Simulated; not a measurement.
# Al4S2La4, r2SCAN: a self-consistent calculation at fixed positions

Program: an electronic-structure code (development build), plane waves with its own PAW datasets. The cell is a known structure type with other elements put in, then strained and with its atoms displaced. It was generated, and needn't be a real material.

## Input

Lengths are in Å, energies in eV and positions fractional. Keys for the starting density, mixing and convergence are left out.

```yaml
crystal:
  lattice:
    - [4.003392, -0.043263, -0.075675]
    - [-2.039163, 3.48196, 0.03134]
    - [-0.304739, -0.030214, 15.794374]
  atoms:
    - { symbol: Al, position: [0.64279, 0.340849, 0.003182] }
    - { symbol: Al, position: [0.361091, 0.694104, 0.514768] }
    - { symbol: Al, position: [0.657659, 0.35728, 0.492004] }
    - { symbol: Al, position: [0.360002, 0.682741, 0.98729] }
    - { symbol: S, position: [0.321116, 0.666056, 0.249214] }
    - { symbol: S, position: [0.69668, 0.368138, 0.747816] }
    - { symbol: La, position: [0.009736, 0.026069, 0.121034] }
    - { symbol: La, position: [0.997067, 0.012087, 0.615393] }
    - { symbol: La, position: [0.043208, 0.000205, 0.380574] }
    - { symbol: La, position: [0.988236, 0.012582, 0.884557] }
kpoints:
  mp_grid: { grid: [5, 5, 2], shift: [0.5, 0.0, 0.0] }
magnetization:
  spin_polarized: false
scf:
  occupations: { method: fermi_dirac }
  lower_state_search: "off"
hamiltonian:
  pseudopotentials: { kind: paw }
  xc: r2scan
basis:
  ecutwfc: 500
```

## Result

- Free energy: -29037.2346 eV per cell, -2903.7235 eV per atom (its zero depends on the PAW datasets)
- Energy extrapolated to zero smearing: -29037.1208 eV per cell
- Valence electrons: 68
- k-points at the start of the run: 26
- Spin: not polarised

Electrons near each atom are the smooth valence density's integral over a sphere (radii in Å: Al 1.40, S 1.32, La 1.40). The spheres may overlap, only waves up to 11 Å⁻¹ are summed, and the values aren't ionic charges.

| Atom | Electrons |
|---|---|
| Al 1 | 2.87 |
| Al 2 | 2.89 |
| Al 3 | 2.87 |
| Al 4 | 2.89 |
| S 5 | 5.34 |
| S 6 | 5.30 |
| La 7 | 8.31 |
| La 8 | 8.40 |
| La 9 | 8.34 |
| La 10 | 8.40 |

Long-wave Fourier components of the smooth valence density, as its integral over the cell times exp(-iG·r), in electrons:

| h k l | d, Å | Re | Im |
|---|---|---|---|
| 0 0 1 | 15.786 | -0.12 | -0.15 |
| 0 0 2 | 7.893 | 2.30 | -0.13 |
| 0 0 3 | 5.262 | 0.00 | 1.42 |
| 0 0 4 | 3.946 | -10.4 | 0.63 |
| 1 -1 0 | 3.496 | 15.0 | 0.08 |
| 0 1 0 | 3.460 | 14.1 | -0.96 |
| 1 -1 -1 | 3.436 | -3.91 | 1.56 |
| 1 0 0 | 3.431 | 14.7 | -0.94 |
| 1 -1 1 | 3.391 | 4.04 | 1.73 |
| 0 1 -1 | 3.383 | -4.89 | 0.13 |
| 1 0 -1 | 3.377 | 7.12 | 0.67 |
| 0 1 1 | 3.376 | 4.81 | -1.38 |
| 1 0 1 | 3.329 | -6.92 | 0.98 |
| 1 -1 -2 | 3.234 | 2.26 | 0.19 |

This state isn't known to be the ground state.
